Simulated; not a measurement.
# Zn4Pd3As2, revPBE: a self-consistent calculation at fixed positions

Program: an electronic-structure code (development build), plane waves with its own PAW datasets. The cell is a crystal's, with a point defect. It was generated, and needn't be a real material.

## Input

Lengths are in Å, energies in eV and positions fractional. Keys for the starting density, mixing and convergence are left out.

```yaml
crystal:
  lattice:
    - [-1.991776, 5.980432, 4.577203]
    - [3.987767, 0.002065, -0.000864]
    - [1.995905, 1.993526, -4.575465]
  atoms:
    - { symbol: Zn, position: [0.18936, 0.346096, 0.455423] }
    - { symbol: Zn, position: [0.678325, 0.395723, 0.877137] }
    - { symbol: Zn, position: [0.326759, 0.603866, 0.091355] }
    - { symbol: Zn, position: [0.81002, 0.624703, 0.581107] }
    - { symbol: Pd, position: [0.38042, 0.241715, 0.844318] }
    - { symbol: Pd, position: [0.853225, 0.214993, 0.358155] }
    - { symbol: Pd, position: [0.631408, 0.743311, 0.125111] }
    - { symbol: As, position: [0.986296, 0.045434, 0.992156] }
    - { symbol: As, position: [0.499356, 0.014254, 0.462678] }
kpoints:
  mp_grid: { grid: [3, 5, 4], shift: [0.5, 0.0, 0.0] }
magnetization:
  spin_polarized: false
scf:
  occupations: { method: fermi_dirac }
  lower_state_search: "off"
hamiltonian:
  pseudopotentials: { kind: paw }
  xc: revpbe
basis:
  ecutwfc: 420
```

## Result

- Free energy: -43942.8751 eV per cell, -4882.5417 eV per atom (its zero depends on the PAW datasets)
- Energy extrapolated to zero smearing: -43942.8070 eV per cell
- Valence electrons: 132
- k-points at the start of the run: 31
- Spin: not polarised

Electrons near each atom are the smooth valence density's integral over a sphere (radii in Å: Zn 1.40, Pd 1.40, As 1.40). The spheres may overlap, only waves up to 11 Å⁻¹ are summed, and the values aren't ionic charges.

| Atom | Electrons |
|---|---|
| Zn 1 | 11.70 |
| Zn 2 | 12.28 |
| Zn 3 | 11.73 |
| Zn 4 | 12.13 |
| Pd 5 | 17.75 |
| Pd 6 | 17.64 |
| Pd 7 | 17.69 |
| As 8 | 13.71 |
| As 9 | 13.82 |

Long-wave Fourier components of the smooth valence density, as its integral over the cell times exp(-iG·r), in electrons:

| h k l | d, Å | Re | Im |
|---|---|---|---|
| 1 0 0 | 7.311 | -15.2 | 15.4 |
| 0 0 1 | 4.844 | 7.10 | -8.41 |
| 1 0 -1 | 4.575 | -15.2 | 0.66 |
| 1 -1 -1 | 3.656 | -11.8 | -9.37 |
| 2 0 0 | 3.656 | -6.04 | 15.2 |
| 0 1 0 | 3.655 | -1.61 | -18.2 |
| 1 0 1 | 3.655 | -1.83 | -8.56 |
| 0 1 1 | 3.502 | 9.12 | 3.92 |
| 1 -1 0 | 3.499 | 14.4 | 10.6 |
| 2 0 -1 | 3.327 | 11.5 | -5.61 |
| 1 1 0 | 3.080 | -7.07 | -8.03 |
| 2 -1 -1 | 3.079 | -6.81 | -2.68 |
| 1 1 1 | 2.821 | 19.1 | -6.33 |
| 2 -1 0 | 2.818 | 16.7 | 5.31 |

This state isn't known to be the ground state.
